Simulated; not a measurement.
# HAlO4Cd2, PBE with spin-orbit coupling: a self-consistent calculation at fixed positions

Program: an electronic-structure code (development build), plane waves with its own PAW datasets. The cell is a crystal's, with a point defect. It was generated, and needn't be a real material.

## Input

Lengths are in Å, energies in eV and positions fractional. Keys for the starting density, mixing and convergence are left out.

```yaml
crystal:
  lattice:
    - [5.442142, 0.003663, -0.022733]
    - [0.003176, 4.787145, 0.035267]
    - [-0.014133, 0.02529, 3.383703]
  atoms:
    - { symbol: H, position: [0.519126, 0.227764, 0.064943] }
    - { symbol: Al, position: [0.999461, 0.793273, 0.520775] }
    - { symbol: O, position: [0.668572, 0.9968, 0.049382] }
    - { symbol: O, position: [0.150383, 0.985298, 0.470045] }
    - { symbol: O, position: [0.34663, 0.496666, 0.015573] }
    - { symbol: O, position: [0.874311, 0.506517, 0.548062] }
    - { symbol: Cd, position: [0.008839, 0.290312, 0.972145] }
    - { symbol: Cd, position: [0.503002, 0.757027, 0.524711] }
kpoints:
  mp_grid: { grid: [4, 4, 5], shift: [0.5, 0.0, 0.5] }
magnetization:
  noncollinear: true
  spin_orbit: true
scf:
  occupations: { method: fermi_dirac, width: 0.0642 }
hamiltonian:
  pseudopotentials: { kind: paw_fr }
  xc: pbe
basis:
  ecutwfc: 420
```

## Result

- Free energy: -19327.5300 eV per cell, -2415.9412 eV per atom (its zero depends on the PAW datasets)
- Energy extrapolated to zero smearing: -19327.5299 eV per cell
- Valence electrons: 68
- k-points at the start of the run: 40
- Spin: spinor wavefunctions, with every site's spin moment under 0.01 μB

Electrons near each atom are the smooth valence density's integral over a sphere (radii in Å: H 0.66, Al 1.40, O 0.95, Cd 1.40). The spheres may overlap, only waves up to 11 Å⁻¹ are summed, and the values aren't ionic charges.

| Atom | Electrons |
|---|---|
| H 1 | 0.51 |
| Al 2 | 6.92 |
| O 3 | 5.61 |
| O 4 | 6.07 |
| O 5 | 5.60 |
| O 6 | 5.94 |
| Cd 7 | 19.19 |
| Cd 8 | 18.91 |

Long-wave Fourier components of the smooth valence density, as its integral over the cell times exp(-iG·r), in electrons:

| h k l | d, Å | Re | Im |
|---|---|---|---|
| 1 0 0 | 5.442 | 2.11 | -0.90 |
| 0 1 0 | 4.787 | -3.03 | 1.83 |
| 1 1 0 | 3.597 | -5.35 | -26.6 |
| 1 -1 0 | 3.592 | -3.43 | 28.6 |
| 0 0 1 | 3.383 | -0.40 | 3.19 |
| 1 0 -1 | 2.884 | 15.6 | -2.06 |
| 1 0 1 | 2.863 | 14.1 | 1.52 |
| 0 1 1 | 2.782 | -4.11 | -29.7 |
| 0 1 -1 | 2.744 | -4.08 | -22.5 |
| 2 0 0 | 2.721 | 20.7 | -1.52 |
| 1 -1 -1 | 2.483 | 1.29 | 13.4 |
| 1 1 1 | 2.471 | 3.06 | 10.9 |
| 1 1 -1 | 2.458 | -7.76 | 14.2 |
| 1 -1 1 | 2.442 | -3.38 | 10.8 |

This state isn't known to be the ground state.
